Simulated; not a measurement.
# Si2Li2Ir2, r2SCAN: a self-consistent calculation at fixed positions

Program: an electronic-structure code (development build), plane waves with its own PAW datasets. The cell is disordered. It was generated, and needn't be a real material.

## Input

Lengths are in Å, energies in eV and positions fractional. Keys for the starting density, mixing and convergence are left out.

```yaml
crystal:
  lattice:
    - [4.352814, -0.433096, -0.167885]
    - [-0.200518, 4.966828, 0.436727]
    - [0.799762, -0.521575, 5.155458]
  atoms:
    - { symbol: Si, position: [0.075529, 0.652565, 0.157028] }
    - { symbol: Si, position: [0.334672, 0.989034, 0.524473] }
    - { symbol: Li, position: [0.691649, 0.805818, 0.814718] }
    - { symbol: Li, position: [0.514734, 0.526977, 0.39912] }
    - { symbol: Ir, position: [0.868123, 0.126655, 0.220804] }
    - { symbol: Ir, position: [0.966042, 0.344041, 0.713758] }
kpoints:
  mp_grid: { grid: [4, 4, 4], shift: [0.0, 0.5, 0.0] }
magnetization:
  spin_polarized: false
scf:
  occupations: { method: fermi_dirac }
  lower_state_search: "off"
hamiltonian:
  pseudopotentials: { kind: paw }
  xc: r2scan
basis:
  ecutwfc: 500
```

## Result

- Free energy: -25583.8046 eV per cell, -4263.9674 eV per atom (its zero depends on the PAW datasets)
- Energy extrapolated to zero smearing: -25583.7247 eV per cell
- Valence electrons: 48
- k-points at the start of the run: 32
- Spin: not polarised

Electrons near each atom are the smooth valence density's integral over a sphere (radii in Å: Si 1.40, Li 1.40, Ir 1.40). The spheres may overlap, only waves up to 11 Å⁻¹ are summed, and the values aren't ionic charges.

| Atom | Electrons |
|---|---|
| Si 1 | 3.05 |
| Si 2 | 2.98 |
| Li 3 | 2.73 |
| Li 4 | 2.87 |
| Ir 5 | 15.74 |
| Ir 6 | 15.67 |

Long-wave Fourier components of the smooth valence density, as its integral over the cell times exp(-iG·r), in electrons:

| h k l | d, Å | Re | Im |
|---|---|---|---|
| 0 0 1 | 5.203 | -2.70 | -1.08 |
| 0 1 0 | 4.940 | 1.49 | -16.6 |
| 1 0 0 | 4.301 | 19.2 | 11.8 |
| 0 1 -1 | 3.585 | 2.06 | 13.2 |
| 0 1 1 | 3.579 | 3.64 | -9.72 |
| 1 0 1 | 3.534 | 5.71 | 5.12 |
| 1 -1 0 | 3.496 | -7.40 | 18.8 |
| 1 0 -1 | 3.132 | -2.27 | -0.48 |
| 1 -1 1 | 3.047 | 2.48 | -4.54 |
| 1 1 0 | 3.039 | 5.70 | -9.32 |
| 1 -1 -1 | 2.775 | -0.96 | 6.13 |
| 1 1 1 | 2.728 | 9.35 | -11.2 |
| 0 0 2 | 2.601 | -16.0 | -4.58 |
| 1 1 -1 | 2.531 | -7.56 | 16.3 |

This state isn't known to be the ground state.
